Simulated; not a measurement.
# Ba2CaTeO6, PBE: a self-consistent calculation at fixed positions

Program: an electronic-structure code (development build), plane waves with its own PAW datasets. The cell is strained, with displaced atoms. It was generated, and needn't be a real material.

## Input

Lengths are in Å, energies in eV and positions fractional. Keys for the starting density, mixing and convergence are left out.

```yaml
crystal:
  lattice:
    - [-0.028042, 3.940076, 4.149971]
    - [4.172007, -0.162073, 4.284002]
    - [4.084634, 3.986733, -0.074699]
  atoms:
    - { symbol: Ba, position: [0.277799, 0.234518, 0.232396] }
    - { symbol: Ba, position: [0.739761, 0.790476, 0.753317] }
    - { symbol: Ca, position: [0.997681, 0.008652, 0.030055] }
    - { symbol: Te, position: [0.468729, 0.531403, 0.523079] }
    - { symbol: O, position: [0.759832, 0.276412, 0.246129] }
    - { symbol: O, position: [0.258786, 0.756318, 0.25896] }
    - { symbol: O, position: [0.283546, 0.727873, 0.748016] }
    - { symbol: O, position: [0.704193, 0.233203, 0.784634] }
    - { symbol: O, position: [0.297138, 0.2485, 0.706963] }
    - { symbol: O, position: [0.721107, 0.747701, 0.206954] }
kpoints:
  mp_grid: { grid: [4, 4, 4], shift: [0.0, 0.5, 0.5] }
magnetization:
  spin_polarized: false
scf:
  occupations: { method: cold, width: 0.0164 }
  lower_state_search: "off"
hamiltonian:
  pseudopotentials: { kind: paw }
  xc: pbe
basis:
  ecutwfc: 420
```

## Result

- Free energy: -24106.0927 eV per cell, -2410.6093 eV per atom (its zero depends on the PAW datasets)
- Energy extrapolated to zero smearing: -24106.0927 eV per cell
- Valence electrons: 82
- k-points at the start of the run: 32
- Spin: not polarised

Electrons near each atom are the smooth valence density's integral over a sphere (radii in Å: Ba 1.40, Ca 1.40, Te 1.40, O 0.95). The spheres may overlap, only waves up to 11 Å⁻¹ are summed, and the values aren't ionic charges.

| Atom | Electrons |
|---|---|
| Ba 1 | 7.42 |
| Ba 2 | 7.45 |
| Ca 3 | 9.19 |
| Te 4 | 15.18 |
| O 5 | 5.66 |
| O 6 | 5.79 |
| O 7 | 5.86 |
| O 8 | 5.70 |
| O 9 | 5.71 |
| O 10 | 5.69 |

Long-wave Fourier components of the smooth valence density, as its integral over the cell times exp(-iG·r), in electrons:

| h k l | d, Å | Re | Im |
|---|---|---|---|
| 0 1 0 | 4.933 | -3.10 | 1.72 |
| 0 0 1 | 4.795 | -2.82 | 0.15 |
| 1 0 0 | 4.728 | -11.0 | -1.98 |
| 1 1 1 | 4.680 | -11.2 | -0.42 |
| 1 1 0 | 4.250 | 18.0 | 1.62 |
| 0 1 1 | 4.141 | 17.2 | -3.39 |
| 1 0 1 | 4.040 | 17.3 | 0.62 |
| 0 1 -1 | 3.004 | 12.8 | -0.03 |
| 1 2 1 | 2.985 | 12.0 | -6.13 |
| 1 0 -1 | 2.947 | 11.8 | 9.89 |
| 1 -1 0 | 2.932 | 11.3 | 3.71 |
| 2 1 1 | 2.857 | 12.9 | -6.31 |
| 1 1 2 | 2.852 | 9.63 | 1.15 |
| 1 2 0 | 2.598 | -1.43 | 2.09 |

This state isn't known to be the ground state.
